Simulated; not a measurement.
# K11B4P8, a composed functional: a self-consistent calculation at fixed positions

Program: an electronic-structure code (development build), plane waves with its own PAW datasets. The cell is a crystal's, with a point defect. It was generated, and needn't be a real material.

## Input

Lengths are in Å, energies in eV and positions fractional. Keys for the starting density, mixing and convergence are left out.

```yaml
crystal:
  lattice:
    - [9.307488, 9.129954, -0.149148]
    - [4.660482, -4.572069, 0.062472]
    - [3.222177, 0.127223, -8.487333]
  atoms:
    - { symbol: K, position: [0.086445, 0.239648, 0.495958] }
    - { symbol: K, position: [0.583463, 0.27241, 0.520177] }
    - { symbol: K, position: [0.36478, 0.816337, 0.018477] }
    - { symbol: K, position: [0.879881, 0.851851, 0.975901] }
    - { symbol: K, position: [0.417604, 0.778287, 0.480031] }
    - { symbol: K, position: [0.911195, 0.717994, 0.513535] }
    - { symbol: K, position: [0.135563, 0.131309, 0.033767] }
    - { symbol: K, position: [0.629845, 0.129732, 0.01308] }
    - { symbol: B, position: [0.350082, 0.257092, 0.770122] }
    - { symbol: B, position: [0.872475, 0.289452, 0.727878] }
    - { symbol: B, position: [0.146004, 0.696074, 0.285563] }
    - { symbol: B, position: [0.637619, 0.760536, 0.239732] }
    - { symbol: K, position: [0.676926, 0.650901, 0.737155] }
    - { symbol: K, position: [0.338718, 0.378413, 0.257604] }
    - { symbol: K, position: [0.833989, 0.341896, 0.255302] }
    - { symbol: P, position: [0.314121, 0.184477, 0.652318] }
    - { symbol: P, position: [0.788677, 0.11864, 0.65678] }
    - { symbol: P, position: [0.430335, 0.432462, 0.853119] }
    - { symbol: P, position: [0.936556, 0.408153, 0.839411] }
    - { symbol: P, position: [0.194268, 0.825812, 0.378446] }
    - { symbol: P, position: [0.69168, 0.822739, 0.368709] }
    - { symbol: P, position: [0.065636, 0.615205, 0.148283] }
    - { symbol: P, position: [0.578317, 0.619407, 0.123665] }
kpoints:
  mp_grid: { grid: [2, 3, 2], shift: [0.0, 0.5, 0.5] }
magnetization:
  spin_polarized: false
scf:
  occupations: { method: fermi_dirac }
  lower_state_search: "off"
hamiltonian:
  pseudopotentials: { kind: paw }
  xc: { exchange: { rpbe: 0.72, rpw86: 0.28 }, correlation: pbe }
basis:
  ecutwfc: 420
```

## Result

- Free energy: -23731.7125 eV per cell, -1031.8136 eV per atom (its zero depends on the PAW datasets)
- Energy extrapolated to zero smearing: -23731.5772 eV per cell
- Valence electrons: 151
- k-points at the start of the run: 6
- Spin: not polarised

Electrons near each atom are the smooth valence density's integral over a sphere (radii in Å: K 1.40, B 1.15, P 1.39). The spheres may overlap, only waves up to 11 Å⁻¹ are summed, and the values aren't ionic charges.

| Atom | Electrons |
|---|---|
| K 1 | 7.83 |
| K 2 | 7.83 |
| K 3 | 7.85 |
| K 4 | 7.82 |
| K 5 | 7.82 |
| K 6 | 7.85 |
| K 7 | 7.82 |
| K 8 | 7.85 |
| B 9 | 3.45 |
| B 10 | 2.93 |
| B 11 | 3.20 |
| B 12 | 3.18 |
| K 13 | 7.85 |
| K 14 | 7.83 |
| K 15 | 7.82 |
| P 16 | 5.14 |
| P 17 | 4.54 |
| P 18 | 4.42 |
| P 19 | 4.62 |
| P 20 | 4.96 |
| P 21 | 4.85 |
| P 22 | 4.40 |
| P 23 | 4.57 |

Long-wave Fourier components of the smooth valence density, as the integral over the cell of the density times exp(-iG·r), in electrons:

| h k l | d, Å | Re | Im |
|---|---|---|---|
| 1 0 0 | 12.526 | -4.26 | 7.22 |
| 0 0 1 | 8.480 | -2.23 | -7.87 |
| 1 0 1 | 8.148 | -11.1 | -3.25 |
| 0 1 0 | 6.339 | -3.55 | -1.17 |
| 2 0 0 | 6.263 | -3.27 | 6.38 |
| 1 0 -1 | 6.263 | 9.43 | 1.40 |
| 2 0 1 | 5.876 | -10.8 | 3.34 |
| 0 1 1 | 5.782 | 15.3 | 5.02 |
| 1 -1 0 | 5.770 | 6.75 | 0.99 |
| 1 1 1 | 5.565 | 5.10 | -3.31 |
| 1 1 0 | 5.549 | -3.00 | -5.70 |
| 1 -1 -1 | 4.982 | -3.34 | -6.52 |
| 2 1 1 | 4.593 | -5.11 | -8.01 |
| 1 -1 1 | 4.583 | 6.22 | 11.6 |

This state isn't known to be the ground state.
